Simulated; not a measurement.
# K4Zr2, a composed functional: a self-consistent calculation at fixed positions

Program: an electronic-structure code (development build), plane waves with its own PAW datasets. The cell is strained, with displaced atoms. It was generated, and needn't be a real material.

## Input

Lengths are in Å, energies in eV and positions fractional. Keys for the starting density, mixing and convergence are left out.

```yaml
crystal:
  lattice:
    - [3.084453, 5.526068, -0.038256]
    - [3.242811, -5.617589, -0.035983]
    - [0.078289, 0.001386, -6.888646]
  atoms:
    - { symbol: K, position: [0.634432, 0.266292, 0.781824] }
    - { symbol: K, position: [0.344923, 0.682564, 0.280889] }
    - { symbol: Zr, position: [0.248173, 0.635203, 0.69754] }
    - { symbol: Zr, position: [0.702235, 0.306579, 0.212259] }
    - { symbol: K, position: [0.984782, 0.942651, 0.043187] }
    - { symbol: K, position: [0.037777, 0.995474, 0.515912] }
kpoints:
  mp_grid: { grid: [2, 2, 2], shift: [0, 0, 0] }
magnetization:
  spin_polarized: false
scf:
  occupations: { method: fermi_dirac }
hamiltonian:
  pseudopotentials: { kind: paw }
  xc:
    exchange: pbe
    correlation: pbe
    exx: { coeff: 0.214, omega: 0.182 }
basis:
  ecutwfc: 420
```

## Result

The hybrid ran on the mesh above. Its free energy and density were then corrected to a 4×3×3 mesh, by adding the change that a PBE run showed between the two meshes.

- Free energy: -14515.2843 eV per cell, -2419.2141 eV per atom (its zero depends on the PAW datasets)
- Valence electrons: 60
- k-points at the start of the run: 8
- Spin: not polarised

Electrons near each atom are the smooth valence density's integral over a sphere (radii in Å: K 1.40, Zr 1.40). The spheres may overlap, only waves up to 11 Å⁻¹ are summed, and the values aren't ionic charges.

| Atom | Electrons |
|---|---|
| K 1 | 7.91 |
| K 2 | 7.92 |
| Zr 3 | 9.78 |
| Zr 4 | 9.76 |
| K 5 | 7.86 |
| K 6 | 7.86 |

Long-wave Fourier components of the smooth valence density, as its integral over the cell times exp(-iG·r), in electrons:

| h k l | d, Å | Re | Im |
|---|---|---|---|
| 0 0 1 | 6.887 | -1.12 | -1.59 |
| 1 -1 0 | 5.570 | -9.45 | -2.55 |
| 0 1 0 | 5.569 | 0.72 | 0.40 |
| 1 0 0 | 5.433 | 2.71 | -2.00 |
| 0 1 1 | 4.373 | 0.34 | -5.47 |
| 1 -1 1 | 4.333 | 0.16 | -6.39 |
| 1 -1 -1 | 4.329 | 0.01 | -3.22 |
| 1 0 1 | 4.308 | 4.69 | 9.13 |
| 0 1 -1 | 4.289 | 1.28 | -2.74 |
| 1 0 -1 | 4.224 | -6.13 | 7.67 |
| 0 0 2 | 3.444 | -10.8 | -6.91 |
| 1 -2 0 | 3.243 | 30.4 | -9.61 |
| 2 -1 0 | 3.163 | 29.1 | -2.53 |
| 1 1 0 | 3.162 | 29.9 | 7.16 |

This state isn't known to be the ground state.
